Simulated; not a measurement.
# Cr2PdCl4, r2SCAN with spin-orbit coupling: a self-consistent calculation at fixed positions

Program: an electronic-structure code (development build), plane waves with its own PAW datasets. The cell is a known structure type with other elements put in, at an estimated volume. It was generated, and needn't be a real material.

## Input

Lengths are in Å, energies in eV and positions fractional. Keys for the starting density, mixing and convergence are left out.

```yaml
crystal:
  lattice:
    - [6.454398, 0.0, 0.0]
    - [0.0, 6.454398, 0.0]
    - [0.0, 0.0, 4.072577]
  atoms:
    - { symbol: Cr, position: [0.0, 0.5, 0.5] }
    - { symbol: Cr, position: [0.5, 0.0, 0.5] }
    - { symbol: Pd, position: [0.0, 0.0, 0.0] }
    - { symbol: Cl, position: [0.221, 0.221, 0.0] }
    - { symbol: Cl, position: [0.779, 0.221, 0.0] }
    - { symbol: Cl, position: [0.779, 0.779, 0.0] }
    - { symbol: Cl, position: [0.221, 0.779, 0.0] }
kpoints:
  mp_grid: { grid: [3, 3, 5], shift: [0.0, 0.0, 0.5] }
magnetization:
  noncollinear: true
  spin_orbit: true
scf:
  occupations: { method: cold, width: 0.012 }
hamiltonian:
  pseudopotentials: { kind: paw_fr }
  xc: r2scan
basis:
  ecutwfc: 500
```

## Result

- Free energy: -18065.1030 eV per cell, -2580.7290 eV per atom (its zero depends on the PAW datasets)
- Energy extrapolated to zero smearing: -18065.1029 eV per cell
- Valence electrons: 74
- k-points at the start of the run: 9
- Spin: spinor wavefunctions, with every site's spin moment under 0.01 μB

Electrons near each atom are the smooth valence density's integral over a sphere (radii in Å: Cr 1.40, Pd 1.40, Cl 1.28). The spheres may overlap, only waves up to 11 Å⁻¹ are summed, and the values aren't ionic charges.

| Atom | Electrons |
|---|---|
| Cr 1 | 12.61 |
| Cr 2 | 12.61 |
| Pd 3 | 18.84 |
| Cl 4 | 6.53 |
| Cl 5 | 6.53 |
| Cl 6 | 6.53 |
| Cl 7 | 6.53 |

Long-wave Fourier components of the smooth valence density, as its integral over the cell times exp(-iG·r), in electrons:

| h k l | d, Å | Re | Im |
|---|---|---|---|
| 0 1 0 | 6.454 | 20.5 | 0.00 |
| 1 0 0 | 6.454 | 20.5 | 0.00 |
| 1 1 0 | 4.564 | -7.47 | 0.00 |
| 1 -1 0 | 4.564 | -7.47 | 0.00 |
| 0 0 1 | 4.073 | 11.2 | 0.00 |
| 0 1 1 | 3.444 | 15.7 | 0.00 |
| 0 1 -1 | 3.444 | 15.7 | 0.00 |
| 1 0 1 | 3.444 | 15.7 | 0.00 |
| 1 0 -1 | 3.444 | 15.7 | 0.00 |
| 0 2 0 | 3.227 | 17.5 | 0.00 |
| 2 0 0 | 3.227 | 17.5 | 0.00 |
| 1 1 1 | 3.039 | 31.0 | 0.00 |
| 1 1 -1 | 3.039 | 31.0 | 0.00 |
| 1 -1 1 | 3.039 | 31.0 | 0.00 |

A later search on this cell and these settings reached a state 1300 meV per atom lower, so the state above isn't the ground state.
